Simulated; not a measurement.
# NaF6P, r2SCAN: a self-consistent calculation at fixed positions

Program: an electronic-structure code (development build), plane waves with its own PAW datasets. The cell matches entry 1521416 of the Crystallography Open Database, at 1.026 times its volume per atom.

## Input

Lengths are in Å, energies in eV and positions fractional. Keys for the starting density, mixing and convergence are left out.

```yaml
crystal:
  lattice:
    - [0.0, 3.83989231, 3.83989231]
    - [3.83989231, 0.0, 3.83989231]
    - [3.83989231, 3.83989231, 0.0]
  atoms:
    - { symbol: Na, position: [0.5, 0.5, 0.5] }
    - { symbol: F, position: [0.7971, 0.2029, 0.2029] }
    - { symbol: F, position: [0.2029, 0.7971, 0.2029] }
    - { symbol: F, position: [0.2029, 0.7971, 0.7971] }
    - { symbol: F, position: [0.7971, 0.2029, 0.7971] }
    - { symbol: F, position: [0.2029, 0.2029, 0.7971] }
    - { symbol: F, position: [0.7971, 0.7971, 0.2029] }
    - { symbol: P, position: [0.0, 0.0, 0.0] }
kpoints:
  mp_grid: { grid: [4, 4, 4], shift: [0.0, 0.0, 0.0] }
magnetization:
  spin_polarized: false
scf:
  occupations: { method: fermi_dirac }
  lower_state_search: "off"
hamiltonian:
  pseudopotentials: { kind: paw }
  xc: r2scan
basis:
  ecutwfc: 500
```

## Result

- Free energy: -7112.1345 eV per cell, -889.0168 eV per atom (its zero depends on the PAW datasets)
- Energy extrapolated to zero smearing: -7112.1345 eV per cell
- Valence electrons: 56
- k-points at the start of the run: 8
- Spin: not polarised

Electrons near each atom are the smooth valence density's integral over a sphere (radii in Å: Na 1.40, F 0.96, P 1.39). The spheres may overlap, only waves up to 11 Å⁻¹ are summed, and the values aren't ionic charges.

| Atom | Electrons |
|---|---|
| Na 1 | 8.33 |
| F 2 | 6.93 |
| F 3 | 6.93 |
| F 4 | 6.93 |
| F 5 | 6.93 |
| F 6 | 6.93 |
| F 7 | 6.93 |
| P 8 | 12.91 |

Long-wave Fourier components of the smooth valence density, as its integral over the cell times exp(-iG·r), in electrons:

| h k l | d, Å | Re | Im |
|---|---|---|---|
| 0 0 1 | 4.434 | 6.14 | 0.00 |
| 0 1 0 | 4.434 | 6.14 | 0.00 |
| 1 0 0 | 4.434 | 6.14 | 0.00 |
| 1 1 1 | 4.434 | 6.14 | 0.00 |
| 0 1 1 | 3.840 | 23.5 | 0.00 |
| 1 0 1 | 3.840 | 23.5 | 0.00 |
| 1 1 0 | 3.840 | 23.5 | 0.00 |
| 1 2 1 | 2.715 | 0.61 | 0.00 |
| 2 1 1 | 2.715 | 0.61 | 0.00 |
| 0 1 -1 | 2.715 | 0.61 | 0.00 |
| 1 0 -1 | 2.715 | 0.61 | 0.00 |
| 1 1 2 | 2.715 | 0.61 | 0.00 |
| 1 -1 0 | 2.715 | 0.61 | 0.00 |
| 0 1 2 | 2.316 | -7.02 | 0.00 |

This state isn't known to be the ground state.
